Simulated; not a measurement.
# NaFO, PBE: a self-consistent calculation at fixed positions

Program: an electronic-structure code (development build), plane waves with its own PAW datasets. The system is an isolated atom, molecule or cluster in a periodic box.

## Input

Lengths are in Å, energies in eV and positions fractional. Keys for the starting density, mixing and convergence are left out.

```yaml
crystal:
  lattice:
    - [13.741631, 0.0, 0.0]
    - [0.0, 14.222499, 0.0]
    - [0.0, 0.0, 13.210308]
  atoms:
    - { symbol: Na, position: [0.435894747, 0.485598961, 0.445609267] }
    - { symbol: F, position: [0.571620323, 0.413896016, 0.463389496] }
    - { symbol: O, position: [0.428379677, 0.586103984, 0.554390733] }
kpoints:
  mp_grid: { grid: [1, 1, 1], shift: [0.0, 0.0, 0.0] }
magnetization:
  spin_polarized: false
scf:
  occupations: { method: fermi_dirac }
  lower_state_search: "off"
hamiltonian:
  pseudopotentials: { kind: paw }
  xc: pbe
basis:
  ecutwfc: 420
```

## Result

- Free energy: -2856.2195 eV per cell, -952.0732 eV per atom (its zero depends on the PAW datasets)
- Energy extrapolated to zero smearing: -2855.9950 eV per cell
- Valence electrons: 22
- k-points at the start of the run: 1
- Spin: not polarised

Electrons near each atom are the smooth valence density's integral over a sphere (radii in Å: Na 1.40, F 0.96, O 0.95). The spheres may overlap, only waves up to 11 Å⁻¹ are summed, and the values aren't ionic charges.

| Atom | Electrons |
|---|---|
| Na 1 | 8.43 |
| F 2 | 6.50 |
| O 3 | 5.19 |

Long-wave Fourier components of the smooth valence density, as its integral over the cell times exp(-iG·r), in electrons:

| h k l | d, Å | Re | Im |
|---|---|---|---|
| 0 1 0 | 14.223 | -19.7 | -1.31 |
| 1 0 0 | 13.742 | -19.7 | -2.68 |
| 0 0 1 | 13.210 | -20.6 | -2.31 |
| 1 1 0 | 9.882 | 20.4 | 3.90 |
| 1 -1 0 | 9.882 | 15.0 | 1.51 |
| 0 1 1 | 9.679 | 16.4 | 3.68 |
| 0 1 -1 | 9.679 | 20.6 | -0.99 |
| 1 0 1 | 9.523 | 19.0 | 4.52 |
| 1 0 -1 | 9.523 | 17.9 | 0.28 |
| 1 1 1 | 7.913 | -17.5 | -5.64 |
| 1 1 -1 | 7.913 | -20.7 | -1.70 |
| 1 -1 1 | 7.913 | -16.2 | -3.53 |
| 1 -1 -1 | 7.913 | -11.8 | 1.11 |
| 0 2 0 | 7.111 | 13.8 | 2.42 |

This state isn't known to be the ground state.
